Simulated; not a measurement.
# Ca4O4, a composed functional: a self-consistent calculation at fixed positions

Program: an electronic-structure code (development build), plane waves with its own PAW datasets. The cell is strained, with displaced atoms. It was generated, and needn't be a real material.

## Input

Lengths are in Å, energies in eV and positions fractional. Keys for the starting density, mixing and convergence are left out.

```yaml
crystal:
  lattice:
    - [-2.483233, 0.000597, 2.314187]
    - [2.446774, -4.728477, 2.276533]
    - [2.431748, 4.714646, 2.263897]
  atoms:
    - { symbol: Ca, position: [0.00067, 0.995488, 0.040634] }
    - { symbol: Ca, position: [0.965946, 0.528944, 0.527892] }
    - { symbol: Ca, position: [0.491787, 0.000637, 0.519328] }
    - { symbol: Ca, position: [0.500909, 0.477848, 0.003533] }
    - { symbol: O, position: [0.976643, 0.276734, 0.767365] }
    - { symbol: O, position: [0.994707, 0.73881, 0.243413] }
    - { symbol: O, position: [0.454686, 0.253207, 0.244688] }
    - { symbol: O, position: [0.435231, 0.757, 0.769755] }
kpoints:
  mp_grid: { grid: [4, 2, 2], shift: [0, 0, 0] }
magnetization:
  spin_polarized: false
scf:
  occupations: { method: fermi_dirac, width: 0.0643 }
hamiltonian:
  pseudopotentials: { kind: paw }
  xc:
    exchange: pbe
    correlation: pbe
    exx: { coeff: 0.41, omega: 0.316 }
basis:
  ecutwfc: 420
```

## Result

The hybrid ran on the mesh above. Its free energy and density were then corrected to a 5×4×4 mesh, by adding the change that a PBE run showed between the two meshes.

- Free energy: -9553.7072 eV per cell, -1194.2134 eV per atom (its zero depends on the PAW datasets)
- Valence electrons: 64
- k-points at the start of the run: 12
- Spin: not polarised

Electrons near each atom are the smooth valence density's integral over a sphere (radii in Å: Ca 1.40, O 0.95). The spheres may overlap, only waves up to 11 Å⁻¹ are summed, and the values aren't ionic charges.

| Atom | Electrons |
|---|---|
| Ca 1 | 8.81 |
| Ca 2 | 8.71 |
| Ca 3 | 8.60 |
| Ca 4 | 8.82 |
| O 5 | 5.76 |
| O 6 | 5.76 |
| O 7 | 5.76 |
| O 8 | 5.77 |

Long-wave Fourier components of the smooth valence density, as its integral over the cell times exp(-iG·r), in electrons:

| h k l | d, Å | Re | Im |
|---|---|---|---|
| 0 1 0 | 5.446 | -1.07 | 0.58 |
| 0 0 1 | 5.425 | 1.76 | 0.08 |
| 0 1 -1 | 4.721 | -0.15 | 0.29 |
| 1 0 0 | 3.386 | 0.44 | -1.50 |
| 0 1 1 | 3.324 | -0.58 | -3.51 |
| 1 -1 0 | 2.954 | -1.84 | -3.94 |
| 1 0 -1 | 2.950 | 0.16 | -0.19 |
| 0 2 -1 | 2.849 | 0.64 | 3.59 |
| 0 1 -2 | 2.840 | 0.26 | 2.23 |
| 1 1 0 | 2.803 | -0.13 | 0.53 |
| 1 0 1 | 2.800 | -0.18 | -1.83 |
| 1 -1 1 | 2.752 | 3.69 | -5.33 |
| 1 1 -1 | 2.751 | 3.72 | 0.53 |
| 0 2 0 | 2.723 | 3.25 | 1.22 |

This state isn't known to be the ground state.
